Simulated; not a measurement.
# Ge4Rh4Lu4, PBE: a self-consistent calculation at fixed positions

Program: an electronic-structure code (development build), plane waves with its own PAW datasets. The cell is strained, with displaced atoms. It was generated, and needn't be a real material.

## Input

Lengths are in Å, energies in eV and positions fractional. Keys for the starting density, mixing and convergence are left out.

```yaml
crystal:
  lattice:
    - [6.774545, 0.029647, -0.000929]
    - [0.018556, 4.260538, 0.008169]
    - [-0.001033, 0.014519, 7.536564]
  atoms:
    - { symbol: Ge, position: [0.803648, 0.217474, 0.618876] }
    - { symbol: Ge, position: [0.750901, 0.821516, 0.103338] }
    - { symbol: Ge, position: [0.260429, 0.283651, 0.914534] }
    - { symbol: Ge, position: [0.186448, 0.834269, 0.427309] }
    - { symbol: Rh, position: [0.148341, 0.318054, 0.567585] }
    - { symbol: Rh, position: [0.378949, 0.777531, 0.077948] }
    - { symbol: Rh, position: [0.690844, 0.212314, 0.921917] }
    - { symbol: Rh, position: [0.830102, 0.686915, 0.449442] }
    - { symbol: Lu, position: [0.521484, 0.215191, 0.275875] }
    - { symbol: Lu, position: [0.963728, 0.799186, 0.804553] }
    - { symbol: Lu, position: [0.035556, 0.246547, 0.186761] }
    - { symbol: Lu, position: [0.489392, 0.770941, 0.732084] }
kpoints:
  mp_grid: { grid: [3, 4, 3], shift: [0.0, 0.0, 0.0] }
magnetization:
  spin_polarized: false
scf:
  occupations: { method: fermi_dirac }
  lower_state_search: "off"
hamiltonian:
  pseudopotentials: { kind: paw }
  xc: pbe
basis:
  ecutwfc: 420
```

## Result

- Free energy: -101728.6407 eV per cell, -8477.3867 eV per atom (its zero depends on the PAW datasets)
- Energy extrapolated to zero smearing: -101728.5413 eV per cell
- Valence electrons: 224
- k-points at the start of the run: 19
- Spin: not polarised

Electrons near each atom are the smooth valence density's integral over a sphere (radii in Å: Ge 1.40, Rh 1.40, Lu 1.40). The spheres may overlap, only waves up to 11 Å⁻¹ are summed, and the values aren't ionic charges.

| Atom | Electrons |
|---|---|
| Ge 1 | 13.55 |
| Ge 2 | 13.60 |
| Ge 3 | 13.22 |
| Ge 4 | 13.33 |
| Rh 5 | 16.50 |
| Rh 6 | 16.47 |
| Rh 7 | 16.66 |
| Rh 8 | 16.43 |
| Lu 9 | 23.03 |
| Lu 10 | 23.19 |
| Lu 11 | 23.06 |
| Lu 12 | 22.96 |

Long-wave Fourier components of the smooth valence density, as the integral over the cell of the density times exp(-iG·r), in electrons:

| h k l | d, Å | Re | Im |
|---|---|---|---|
| 0 0 1 | 7.537 | 9.25 | 4.09 |
| 1 0 0 | 6.774 | 7.49 | 6.86 |
| 1 0 -1 | 5.039 | -8.74 | -2.14 |
| 1 0 1 | 5.037 | -21.1 | 6.10 |
| 0 1 0 | 4.260 | 19.1 | -2.50 |
| 0 0 2 | 3.768 | -17.5 | -4.83 |
| 0 1 1 | 3.715 | -19.5 | -4.42 |
| 0 1 -1 | 3.703 | 40.1 | -1.11 |
| 1 1 0 | 3.621 | -11.2 | 0.65 |
| 1 -1 0 | 3.592 | 0.24 | 12.9 |
| 2 0 0 | 3.387 | 15.2 | 0.74 |
| 1 0 -2 | 3.293 | 12.3 | -2.66 |
| 1 0 2 | 3.293 | 13.8 | -7.45 |
| 1 1 1 | 3.268 | 0.04 | 13.2 |

This state isn't known to be the ground state.
